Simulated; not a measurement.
# BeF3Mo, r2SCAN with spin-orbit coupling: a self-consistent calculation at fixed positions

Program: an electronic-structure code (development build), plane waves with its own PAW datasets. The cell is a known structure type with other elements put in, at an estimated volume. It was generated, and needn't be a real material.

## Input

Lengths are in Å, energies in eV and positions fractional. Keys for the starting density, mixing and convergence are left out.

```yaml
crystal:
  lattice:
    - [3.593751, 0.0, 0.0]
    - [0.0, 3.593751, 0.0]
    - [0.0, 0.0, 3.593751]
  atoms:
    - { symbol: Be, position: [0.0, 0.0, 0.0] }
    - { symbol: F, position: [0.5, 0.5, 0.0] }
    - { symbol: F, position: [0.0, 0.5, 0.5] }
    - { symbol: F, position: [0.5, 0.0, 0.5] }
    - { symbol: Mo, position: [0.5, 0.5, 0.5], spin: 2, spin_axis: [0.0, 0.0, 1.0] }
kpoints:
  mp_grid: { grid: [5, 5, 5], shift: [0.0, 0.0, 0.0] }
magnetization:
  noncollinear: true
  spin_orbit: true
scf:
  occupations: { method: fermi_dirac }
hamiltonian:
  pseudopotentials: { kind: paw_fr }
  xc: r2scan
basis:
  ecutwfc: 500
```

## Result

- Free energy: -7474.6022 eV per cell, -1494.9204 eV per atom (its zero depends on the PAW datasets)
- Energy extrapolated to zero smearing: -7474.5802 eV per cell
- Valence electrons: 37
- k-points at the start of the run: 18
- Spin: spinor wavefunctions
- Total spin moment of the cell: about (0.0, 0.0, 2.0) μB

Electrons near each atom are the smooth valence density's integral over a sphere (radii in Å: Be 1.31, F 0.96, Mo 1.40). The spheres may overlap, only waves up to 11 Å⁻¹ are summed, and the values aren't ionic charges. The spin moments are the program's own, under a smooth weight round each atom that overlaps its neighbours', so an atom can show some of a neighbour's spin and they needn't add up to the total.

| Atom | Electrons | Spin moment (x, y, z), μB |
|---|---|---|
| Be 1 | 1.48 | 0.00, 0.00, 0.03 |
| F 2 | 7.05 | 0.00, 0.00, 0.42 |
| F 3 | 7.05 | 0.00, 0.00, 0.42 |
| F 4 | 7.05 | 0.00, 0.00, 0.42 |
| Mo 5 | 15.40 | 0.00, 0.00, 1.29 |

Long-wave Fourier components of the smooth valence density, as its integral over the cell times exp(-iG·r), in electrons:

| h k l | d, Å | Re | Im |
|---|---|---|---|
| 0 0 1 | 3.594 | -14.1 | 0.00 |
| 0 1 0 | 3.594 | -14.1 | 0.00 |
| 1 0 0 | 3.594 | -14.1 | 0.00 |
| 0 1 1 | 2.541 | 1.83 | 0.00 |
| 0 1 -1 | 2.541 | 1.83 | 0.00 |
| 1 0 1 | 2.541 | 1.83 | 0.00 |
| 1 0 -1 | 2.541 | 1.83 | 0.00 |
| 1 1 0 | 2.541 | 1.83 | 0.00 |
| 1 -1 0 | 2.541 | 1.83 | 0.00 |
| 1 1 1 | 2.075 | 7.77 | 0.00 |
| 1 1 -1 | 2.075 | 7.77 | 0.00 |
| 1 -1 1 | 2.075 | 7.77 | 0.00 |
| 1 -1 -1 | 2.075 | 7.77 | 0.00 |
| 0 0 2 | 1.797 | 14.2 | 0.00 |

This state isn't known to be the ground state.
